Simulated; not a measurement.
# I8Au2Li2, PBE: a self-consistent calculation at fixed positions

Program: an electronic-structure code (development build), plane waves with its own PAW datasets. The cell is disordered. It was generated, and needn't be a real material.

## Input

Lengths are in Å, energies in eV and positions fractional. Keys for the starting density, mixing and convergence are left out.

```yaml
crystal:
  lattice:
    - [7.174991, -1.044123, 2.173127]
    - [-1.548995, 6.742885, -1.457748]
    - [-0.267032, 0.745167, 8.436029]
  atoms:
    - { symbol: I, position: [0.002012, 0.604855, 0.103083] }
    - { symbol: I, position: [0.526936, 0.508744, 0.283316] }
    - { symbol: I, position: [0.835743, 0.631107, 0.523841] }
    - { symbol: I, position: [0.526031, 0.150798, 0.582487] }
    - { symbol: Au, position: [0.930711, 0.235969, 0.822581] }
    - { symbol: Au, position: [0.225872, 0.9894, 0.331592] }
    - { symbol: I, position: [0.687054, 0.07582, 0.191039] }
    - { symbol: I, position: [0.249043, 0.654178, 0.618936] }
    - { symbol: I, position: [0.323644, 0.333858, 0.966387] }
    - { symbol: I, position: [0.746445, 0.73699, 0.910158] }
    - { symbol: Li, position: [0.054459, 0.332928, 0.350725] }
    - { symbol: Li, position: [0.422233, 0.925316, 0.920023] }
kpoints:
  mp_grid: { grid: [3, 3, 3], shift: [0.0, 0.5, 0.0] }
magnetization:
  spin_polarized: false
scf:
  occupations: { method: fermi_dirac }
  lower_state_search: "off"
hamiltonian:
  pseudopotentials: { kind: paw }
  xc: pbe
basis:
  ecutwfc: 420
```

## Result

- Free energy: -86809.8399 eV per cell, -7234.1533 eV per atom (its zero depends on the PAW datasets)
- Energy extrapolated to zero smearing: -86809.7013 eV per cell
- Valence electrons: 180
- k-points at the start of the run: 14
- Spin: not polarised

Electrons near each atom are the smooth valence density's integral over a sphere (radii in Å: I 1.40, Au 1.40, Li 1.40). The spheres may overlap, only waves up to 11 Å⁻¹ are summed, and the values aren't ionic charges.

| Atom | Electrons |
|---|---|
| I 1 | 15.02 |
| I 2 | 14.98 |
| I 3 | 14.95 |
| I 4 | 14.99 |
| Au 5 | 17.54 |
| Au 6 | 17.56 |
| I 7 | 15.00 |
| I 8 | 15.01 |
| I 9 | 14.99 |
| I 10 | 14.98 |
| Li 11 | 2.27 |
| Li 12 | 2.27 |

Long-wave Fourier components of the smooth valence density, as the integral over the cell of the density times exp(-iG·r), in electrons:

| h k l | d, Å | Re | Im |
|---|---|---|---|
| 0 0 1 | 8.216 | 2.79 | -7.33 |
| 1 0 0 | 6.776 | -1.45 | 6.33 |
| 0 1 0 | 6.484 | -12.7 | -0.57 |
| 1 -1 0 | 5.970 | -4.58 | -15.7 |
| 1 0 1 | 5.895 | 9.20 | 22.1 |
| 1 -1 1 | 5.397 | -3.93 | 20.9 |
| 0 1 -1 | 5.139 | -10.3 | -3.09 |
| 0 1 1 | 5.042 | -1.44 | -16.6 |
| 1 0 -1 | 4.745 | 16.2 | -0.79 |
| 1 -1 -1 | 4.410 | 37.6 | 29.6 |
| 0 0 2 | 4.108 | 2.82 | 1.48 |
| 1 1 0 | 3.982 | -15.5 | 12.7 |
| 1 0 2 | 3.910 | 3.43 | 3.10 |
| 1 -1 2 | 3.774 | 3.66 | 25.1 |

This state isn't known to be the ground state.
